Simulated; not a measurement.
# Os4Si4Sm2, PBE: a self-consistent calculation at fixed positions

Program: an electronic-structure code (development build), plane waves with its own PAW datasets. The cell matches entry 1538223 of the Crystallography Open Database, at 1.024 times its volume per atom.

## Input

Lengths are in Å, energies in eV and positions fractional. Keys for the starting density, mixing and convergence are left out.

```yaml
crystal:
  lattice:
    - [0.0, 4.18179765, 0.0]
    - [2.09089883, -2.09089883, 4.94488249]
    - [-4.18179765, 0.0, 9.88976499]
  atoms:
    - { symbol: Os, position: [0.125, 0.25, 0.625] }
    - { symbol: Os, position: [0.625, 0.25, 0.125] }
    - { symbol: Os, position: [0.375, 0.75, 0.875] }
    - { symbol: Os, position: [0.875, 0.75, 0.375] }
    - { symbol: Si, position: [0.1875, 0.375, 0.1875] }
    - { symbol: Si, position: [0.6875, 0.375, 0.6875] }
    - { symbol: Si, position: [0.3125, 0.625, 0.3125] }
    - { symbol: Si, position: [0.8125, 0.625, 0.8125] }
    - { symbol: Sm, position: [0.0, 0.0, 0.0] }
    - { symbol: Sm, position: [0.5, 0.0, 0.5] }
kpoints:
  mp_grid: { grid: [5, 5, 3], shift: [0.0, 0.5, 0.0] }
magnetization:
  spin_polarized: true
scf:
  occupations: { method: fermi_dirac }
hamiltonian:
  pseudopotentials: { kind: paw }
  xc: pbe
basis:
  ecutwfc: 420
```

## Result

- Free energy: -64576.6299 eV per cell, -6457.6630 eV per atom (its zero depends on the PAW datasets)
- Energy extrapolated to zero smearing: -64576.3314 eV per cell
- Valence electrons: 112
- k-points at the start of the run: 24
- Spin: collinear
- Total spin moment of the cell: about 11.3 μB

Electrons near each atom are the smooth valence density's integral over a sphere (radii in Å: Os 1.40, Si 1.40, Sm 1.40). The spheres may overlap, only waves up to 11 Å⁻¹ are summed, and the values aren't ionic charges. The spin moments are the program's own, from other spheres that don't overlap.

| Atom | Electrons | Spin moment, μB |
|---|---|---|
| Os 1 | 15.04 | -0.05 |
| Os 2 | 15.04 | -0.05 |
| Os 3 | 15.04 | -0.05 |
| Os 4 | 15.04 | -0.05 |
| Si 5 | 3.99 | 0.00 |
| Si 6 | 3.99 | 0.00 |
| Si 7 | 3.99 | 0.00 |
| Si 8 | 3.99 | 0.00 |
| Sm 9 | 13.76 | 5.49 |
| Sm 10 | 13.76 | 5.49 |

Long-wave Fourier components of the smooth valence density, as its integral over the cell times exp(-iG·r), in electrons:

| h k l | d, Å | Re | Im |
|---|---|---|---|
| 0 1 2 | 4.945 | -26.9 | 0.00 |
| 0 0 2 | 3.852 | 16.2 | 0.00 |
| 0 1 0 | 3.852 | 16.2 | 0.00 |
| 1 0 1 | 3.852 | 16.2 | 0.00 |
| 1 -1 -1 | 3.852 | 16.2 | 0.00 |
| 1 0 -1 | 2.957 | -14.5 | 0.00 |
| 1 -1 1 | 2.957 | -14.5 | 0.00 |
| 0 1 4 | 2.589 | 16.8 | 0.00 |
| 0 2 2 | 2.589 | 16.8 | 0.00 |
| 1 1 3 | 2.589 | 16.7 | 0.00 |
| 1 -2 -3 | 2.589 | 16.7 | 0.00 |
| 1 -1 -3 | 2.538 | 44.2 | 0.00 |
| 1 0 3 | 2.538 | 44.2 | 0.00 |
| 1 1 1 | 2.538 | 44.2 | 0.00 |

This state isn't known to be the ground state. An open f shell has many self-consistent states, and a run often ends in a higher one.
